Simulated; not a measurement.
# Cl2O5Y3Co2, r2SCAN: a self-consistent calculation at fixed positions

Program: an electronic-structure code (development build), plane waves with its own PAW datasets. The cell is a known structure type with other elements put in, at an estimated volume. It was generated, and needn't be a real material.

## Input

Lengths are in Å, energies in eV and positions fractional. Keys for the starting density, mixing and convergence are left out.

```yaml
crystal:
  lattice:
    - [0.0, 3.858371, 0.0]
    - [3.858371, 0.0, 0.0]
    - [1.929185, 1.929185, -11.83367]
  atoms:
    - { symbol: Cl, position: [0.29469, 0.29469, 0.41062] }
    - { symbol: Cl, position: [0.70531, 0.70531, 0.58938] }
    - { symbol: O, position: [0.5, 0.5, 0.0] }
    - { symbol: "Y", position: [0.0, 0.0, 0.0] }
    - { symbol: "Y", position: [0.15723, 0.15723, 0.68554] }
    - { symbol: "Y", position: [0.84277, 0.84277, 0.31446] }
    - { symbol: Co, position: [0.4219, 0.4219, 0.1562] }
    - { symbol: Co, position: [0.5781, 0.5781, 0.8438] }
    - { symbol: O, position: [0.0899, 0.5899, 0.8202] }
    - { symbol: O, position: [0.5899, 0.0899, 0.8202] }
    - { symbol: O, position: [0.9101, 0.4101, 0.1798] }
    - { symbol: O, position: [0.4101, 0.9101, 0.1798] }
kpoints:
  mp_grid: { grid: [5, 5, 2], shift: [0.5, 0.5, 0.5] }
magnetization:
  spin_polarized: false
scf:
  occupations: { method: fermi_dirac, width: 0.0866 }
  lower_state_search: "off"
hamiltonian:
  pseudopotentials: { kind: paw }
  xc: r2scan
basis:
  ecutwfc: 500
```

## Result

- Free energy: -26864.6959 eV per cell, -2238.7247 eV per atom (its zero depends on the PAW datasets)
- Energy extrapolated to zero smearing: -26864.6488 eV per cell
- Valence electrons: 111
- k-points at the start of the run: 15
- Spin: not polarised

Electrons near each atom are the smooth valence density's integral over a sphere (radii in Å: Cl 1.28, O 0.95, Y 1.40, Co 1.39). The spheres may overlap, only waves up to 11 Å⁻¹ are summed, and the values aren't ionic charges.

| Atom | Electrons |
|---|---|
| Cl 1 | 6.28 |
| Cl 2 | 6.28 |
| O 3 | 5.74 |
| Y 4 | 8.48 |
| Y 5 | 8.69 |
| Y 6 | 8.69 |
| Co 7 | 17.61 |
| Co 8 | 17.61 |
| O 9 | 5.70 |
| O 10 | 5.70 |
| O 11 | 5.70 |
| O 12 | 5.70 |

Long-wave Fourier components of the smooth valence density, as its integral over the cell times exp(-iG·r), in electrons:

| h k l | d, Å | Re | Im |
|---|---|---|---|
| 0 0 1 | 11.834 | 25.4 | 0.00 |
| 0 0 2 | 5.917 | -19.0 | 0.00 |
| 0 0 3 | 3.945 | -22.1 | 0.00 |
| 0 1 1 | 3.808 | -18.5 | 0.00 |
| 1 0 1 | 3.808 | -18.5 | 0.00 |
| 0 1 0 | 3.808 | -18.5 | 0.00 |
| 1 0 0 | 3.808 | -18.5 | 0.00 |
| 0 1 2 | 3.466 | -7.18 | 0.00 |
| 0 1 -1 | 3.466 | -7.18 | 0.00 |
| 1 0 2 | 3.466 | -7.18 | 0.00 |
| 1 0 -1 | 3.466 | -7.18 | 0.00 |
| 0 1 3 | 2.991 | 15.4 | 0.00 |
| 1 0 3 | 2.991 | 15.4 | 0.00 |
| 0 1 -2 | 2.991 | 15.4 | 0.00 |

This state isn't known to be the ground state.
